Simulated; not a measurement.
# I2Na2O4H8, a composed functional: a self-consistent calculation at fixed positions

Program: an electronic-structure code (development build), plane waves with its own PAW datasets. The cell is a slab in vacuum. It was generated, and needn't be a real material.

## Input

Lengths are in Å, energies in eV and positions fractional. Keys for the starting density, mixing and convergence are left out.

```yaml
crystal:
  lattice:
    - [5.650041, 0.0, 0.0]
    - [-0.728585, -6.814769, 0.0]
    - [0.0, 0.0, 22.06725041]
  atoms:
    - { symbol: I, position: [0.429263, 0.010889, 0.48419452] }
    - { symbol: I, position: [0.00809, 0.452858, 0.54633703] }
    - { symbol: Na, position: [0.258574, 0.386059, 0.42693214] }
    - { symbol: Na, position: [0.198472, 0.088594, 0.61239686] }
    - { symbol: O, position: [0.91168, 0.257142, 0.39055696] }
    - { symbol: O, position: [0.146968, 0.67654, 0.38518619] }
    - { symbol: O, position: [0.595842, 0.57994, 0.4475733] }
    - { symbol: O, position: [0.838652, 0.903429, 0.59215106] }
    - { symbol: H, position: [0.692407, 0.539716, 0.4794047] }
    - { symbol: H, position: [0.746275, 0.928641, 0.5581978] }
    - { symbol: H, position: [0.580238, 0.711877, 0.45470186] }
    - { symbol: H, position: [0.84465, 0.774371, 0.58142018] }
    - { symbol: H, position: [0.275265, 0.705357, 0.61481382] }
    - { symbol: H, position: [0.200176, 0.767697, 0.41889412] }
    - { symbol: H, position: [0.779602, 0.188349, 0.42036036] }
    - { symbol: H, position: [0.666362, 0.293363, 0.60652265] }
kpoints:
  mp_grid: { grid: [3, 3, 1], shift: [0.0, 0.5, 0.0] }
magnetization:
  spin_polarized: false
scf:
  occupations: { method: fermi_dirac }
  lower_state_search: "off"
hamiltonian:
  pseudopotentials: { kind: paw }
  xc:
    exchange: { pbe: { weight: 1.0, kappa: 0.602, mu: 0.2577 } }
    correlation: lda
efield:
  axis: 3
  dipole_correction: true
  amplitude: -0.188
basis:
  ecutwfc: 420
```

## Result

- Free energy: -20636.1876 eV per cell, -1289.7617 eV per atom (its zero depends on the PAW datasets)
- Energy extrapolated to zero smearing: -20635.9523 eV per cell
- Valence electrons: 84
- k-points at the start of the run: 5
- Spin: not polarised

Electrons near each atom are the smooth valence density's integral over a sphere (radii in Å: I 1.40, Na 1.40, O 0.95, H 0.66). The spheres may overlap, only waves up to 11 Å⁻¹ are summed, and the values aren't ionic charges.

| Atom | Electrons |
|---|---|
| I 1 | 15.13 |
| I 2 | 14.97 |
| Na 3 | 8.41 |
| Na 4 | 8.19 |
| O 5 | 5.50 |
| O 6 | 5.55 |
| O 7 | 6.05 |
| O 8 | 6.07 |
| H 9 | 1.12 |
| H 10 | 1.14 |
| H 11 | 1.16 |
| H 12 | 1.20 |
| H 13 | 0.50 |
| H 14 | 1.00 |
| H 15 | 0.85 |
| H 16 | 0.49 |

Long-wave Fourier components of the smooth valence density, as its integral over the cell times exp(-iG·r), in electrons:

| h k l | d, Å | Re | Im |
|---|---|---|---|
| 0 0 1 | 22.067 | -74.2 | -0.78 |
| 0 0 2 | 11.034 | 49.1 | 1.49 |
| 0 0 3 | 7.356 | -18.9 | -2.12 |
| 0 1 0 | 6.815 | -1.99 | -7.28 |
| 0 1 1 | 6.511 | 2.28 | 14.0 |
| 0 1 -1 | 6.511 | 2.11 | -1.23 |
| 0 1 2 | 5.798 | -2.30 | -15.2 |
| 0 1 -2 | 5.798 | -2.56 | 7.08 |
| 1 0 0 | 5.618 | 9.17 | -13.4 |
| 0 0 4 | 5.517 | -5.49 | 2.71 |
| 1 0 1 | 5.444 | -7.91 | 16.1 |
| 1 0 -1 | 5.444 | -3.91 | 6.53 |
| 1 0 2 | 5.006 | 1.78 | -16.3 |
| 1 0 -2 | 5.006 | -6.36 | 3.94 |

This state isn't known to be the ground state.
